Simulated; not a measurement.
# NiSb2, PBE: a self-consistent calculation at fixed positions

Program: an electronic-structure code (development build), plane waves with its own PAW datasets. The cell is a known structure type with other elements put in, then strained and with its atoms displaced. It was generated, and needn't be a real material.

## Input

Lengths are in Å, energies in eV and positions fractional. Keys for the starting density, mixing and convergence are left out.

```yaml
crystal:
  lattice:
    - [1.867695, 3.224991, -0.001031]
    - [-1.849254, 3.214344, -0.008776]
    - [0.010625, -0.007768, 5.139275]
  atoms:
    - { symbol: Ni, position: [0.005547, 0.996313, 0.992041] }
    - { symbol: Sb, position: [0.323761, 0.352605, 0.248188] }
    - { symbol: Sb, position: [0.662428, 0.668252, 0.740225] }
kpoints:
  mp_grid: { grid: [6, 6, 4], shift: [0.0, 0.5, 0.5] }
magnetization:
  spin_polarized: false
scf:
  occupations: { method: fermi_dirac }
  lower_state_search: "off"
hamiltonian:
  pseudopotentials: { kind: paw }
  xc: pbe
basis:
  ecutwfc: 420
```

## Result

- Free energy: -18808.9391 eV per cell, -6269.6464 eV per atom (its zero depends on the PAW datasets)
- Energy extrapolated to zero smearing: -18808.9170 eV per cell
- Valence electrons: 48
- k-points at the start of the run: 72
- Spin: not polarised

Electrons near each atom are the smooth valence density's integral over a sphere (radii in Å: Ni 1.38, Sb 1.40). The spheres may overlap, only waves up to 11 Å⁻¹ are summed, and the values aren't ionic charges.

| Atom | Electrons |
|---|---|
| Ni 1 | 18.12 |
| Sb 2 | 13.16 |
| Sb 3 | 13.16 |

Long-wave Fourier components of the smooth valence density, as its integral over the cell times exp(-iG·r), in electrons:

| h k l | d, Å | Re | Im |
|---|---|---|---|
| 0 0 1 | 5.139 | 15.6 | 0.79 |
| 1 0 0 | 3.227 | 5.04 | -0.89 |
| 1 1 0 | 3.220 | 5.40 | 0.03 |
| 0 1 0 | 3.211 | 3.90 | 1.00 |
| 1 0 1 | 2.736 | -1.04 | -0.93 |
| 1 1 -1 | 2.732 | -1.26 | 0.03 |
| 1 0 -1 | 2.730 | 27.3 | -1.01 |
| 0 1 -1 | 2.729 | 26.7 | -1.74 |
| 1 1 1 | 2.725 | 27.5 | 0.71 |
| 0 1 1 | 2.717 | -0.44 | 1.35 |
| 0 0 2 | 2.570 | -2.87 | 0.13 |
| 1 0 2 | 2.012 | 16.7 | 1.40 |
| 1 1 -2 | 2.011 | 16.4 | -1.74 |
| 0 1 -2 | 2.011 | 16.3 | -1.63 |

This state isn't known to be the ground state.
